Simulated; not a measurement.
# Ho2Au2Ge2, PBE: a self-consistent calculation at fixed positions

Program: an electronic-structure code (development build), plane waves with its own PAW datasets. The cell is strained, with displaced atoms. It was generated, and needn't be a real material.

## Input

Lengths are in Å, energies in eV and positions fractional. Keys for the starting density, mixing and convergence are left out.

```yaml
crystal:
  lattice:
    - [4.502469, -0.034694, 0.081876]
    - [-2.28128, 3.854881, -0.029081]
    - [0.134555, 0.022499, 7.221578]
  atoms:
    - { symbol: Ho, position: [0.067898, 0.049764, 0.972193] }
    - { symbol: Ho, position: [0.981543, 0.986124, 0.472101] }
    - { symbol: Au, position: [0.378076, 0.700904, 0.250025] }
    - { symbol: Au, position: [0.677378, 0.365811, 0.75272] }
    - { symbol: Ge, position: [0.346602, 0.655949, 0.677907] }
    - { symbol: Ge, position: [0.658971, 0.337008, 0.182308] }
kpoints:
  mp_grid: { grid: [5, 5, 3], shift: [0.5, 0.0, 0.5] }
magnetization:
  spin_polarized: false
scf:
  occupations: { method: fermi_dirac }
  lower_state_search: "off"
hamiltonian:
  pseudopotentials: { kind: paw }
  xc: pbe
basis:
  ecutwfc: 420
```

## Result

- Free energy: -57526.7875 eV per cell, -9587.7979 eV per atom (its zero depends on the PAW datasets)
- Energy extrapolated to zero smearing: -57526.0929 eV per cell
- Valence electrons: 108
- k-points at the start of the run: 38
- Spin: not polarised

Electrons near each atom are the smooth valence density's integral over a sphere (radii in Å: Ho 1.40, Au 1.40, Ge 1.40). The spheres may overlap, only waves up to 11 Å⁻¹ are summed, and the values aren't ionic charges.

| Atom | Electrons |
|---|---|
| Ho 1 | 18.99 |
| Ho 2 | 18.97 |
| Au 3 | 18.02 |
| Au 4 | 18.02 |
| Ge 5 | 13.07 |
| Ge 6 | 13.09 |

Long-wave Fourier components of the smooth valence density, as its integral over the cell times exp(-iG·r), in electrons:

| h k l | d, Å | Re | Im |
|---|---|---|---|
| 0 0 1 | 7.218 | -0.03 | -0.17 |
| 1 -1 0 | 3.909 | 11.1 | -1.40 |
| 1 0 0 | 3.855 | 1.32 | -1.59 |
| 0 1 0 | 3.837 | 5.13 | -0.83 |
| 0 0 2 | 3.609 | -11.9 | -5.53 |
| 1 -1 1 | 3.479 | 6.62 | -8.93 |
| 1 0 1 | 3.451 | -4.78 | 3.08 |
| 0 1 1 | 3.397 | 6.72 | -18.4 |
| 1 -1 -1 | 3.397 | -7.18 | -11.9 |
| 0 1 -1 | 3.379 | -7.66 | -8.22 |
| 1 0 -1 | 3.352 | 2.56 | -3.29 |
| 1 -1 2 | 2.690 | 37.9 | 13.5 |
| 1 0 2 | 2.682 | 41.7 | 9.68 |
| 0 1 2 | 2.638 | 39.9 | 11.2 |

This state isn't known to be the ground state.
